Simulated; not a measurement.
# NbNaO3, r2SCANh: a self-consistent calculation at fixed positions

Program: an electronic-structure code (development build), plane waves with its own PAW datasets. The cell matches entry 5910011 of the Crystallography Open Database, at 1.053 times its volume per atom.

## Input

Lengths are in Å, energies in eV and positions fractional. Keys for the starting density, mixing and convergence are left out.

```yaml
crystal:
  lattice:
    - [3.956985, 0.0, 0.0]
    - [0.0, 3.956985, 0.0]
    - [0.0, 0.0, 3.956985]
  atoms:
    - { symbol: Nb, position: [0.5, 0.5, 0.5], spin: 1.0 }
    - { symbol: Na, position: [0.0, 0.0, 0.0], spin: 0.0 }
    - { symbol: O, position: [0.5, 0.5, 0.0], spin: 0.0 }
    - { symbol: O, position: [0.0, 0.5, 0.5], spin: 0.0 }
    - { symbol: O, position: [0.5, 0.0, 0.5], spin: 0.0 }
kpoints:
  mp_grid: { grid: [3, 3, 3], shift: [0, 0, 0] }
magnetization:
  spin_polarized: true
scf:
  occupations: { method: fermi_dirac }
hamiltonian:
  pseudopotentials: { kind: paw }
  xc: r2scanh
basis:
  ecutwfc: 500
```

## Result

The hybrid ran on the mesh above. Its free energy and density were then corrected to a 5×5×5 mesh, by adding the change that an r2SCAN run showed between the two meshes.

- Free energy: -7762.7069 eV per cell, -1552.5414 eV per atom (its zero depends on the PAW datasets)
- Valence electrons: 40
- k-points at the start of the run: 4
- Spin: collinear, with every site's spin moment under 0.01 μB

Electrons near each atom are the smooth valence density's integral over a sphere (radii in Å: Nb 1.40, Na 1.40, O 0.95). The spheres may overlap, only waves up to 11 Å⁻¹ are summed, and the values aren't ionic charges.

| Atom | Electrons |
|---|---|
| Nb 1 | 11.96 |
| Na 2 | 8.20 |
| O 3 | 5.81 |
| O 4 | 5.81 |
| O 5 | 5.81 |

Long-wave Fourier components of the smooth valence density, as its integral over the cell times exp(-iG·r), in electrons:

| h k l | d, Å | Re | Im |
|---|---|---|---|
| 0 0 1 | 3.957 | -6.22 | 0.00 |
| 0 1 0 | 3.957 | -6.22 | 0.00 |
| 1 0 0 | 3.957 | -6.22 | 0.00 |
| 0 1 1 | 2.798 | 8.15 | 0.00 |
| 0 1 -1 | 2.798 | 8.15 | 0.00 |
| 1 0 1 | 2.798 | 8.15 | 0.00 |
| 1 0 -1 | 2.798 | 8.15 | 0.00 |
| 1 1 0 | 2.798 | 8.15 | 0.00 |
| 1 -1 0 | 2.798 | 8.15 | 0.00 |
| 1 1 1 | 2.285 | 12.0 | 0.00 |
| 1 1 -1 | 2.285 | 12.0 | 0.00 |
| 1 -1 1 | 2.285 | 12.0 | 0.00 |
| 1 -1 -1 | 2.285 | 12.0 | 0.00 |
| 0 0 2 | 1.978 | 18.0 | 0.00 |

This state isn't known to be the ground state.
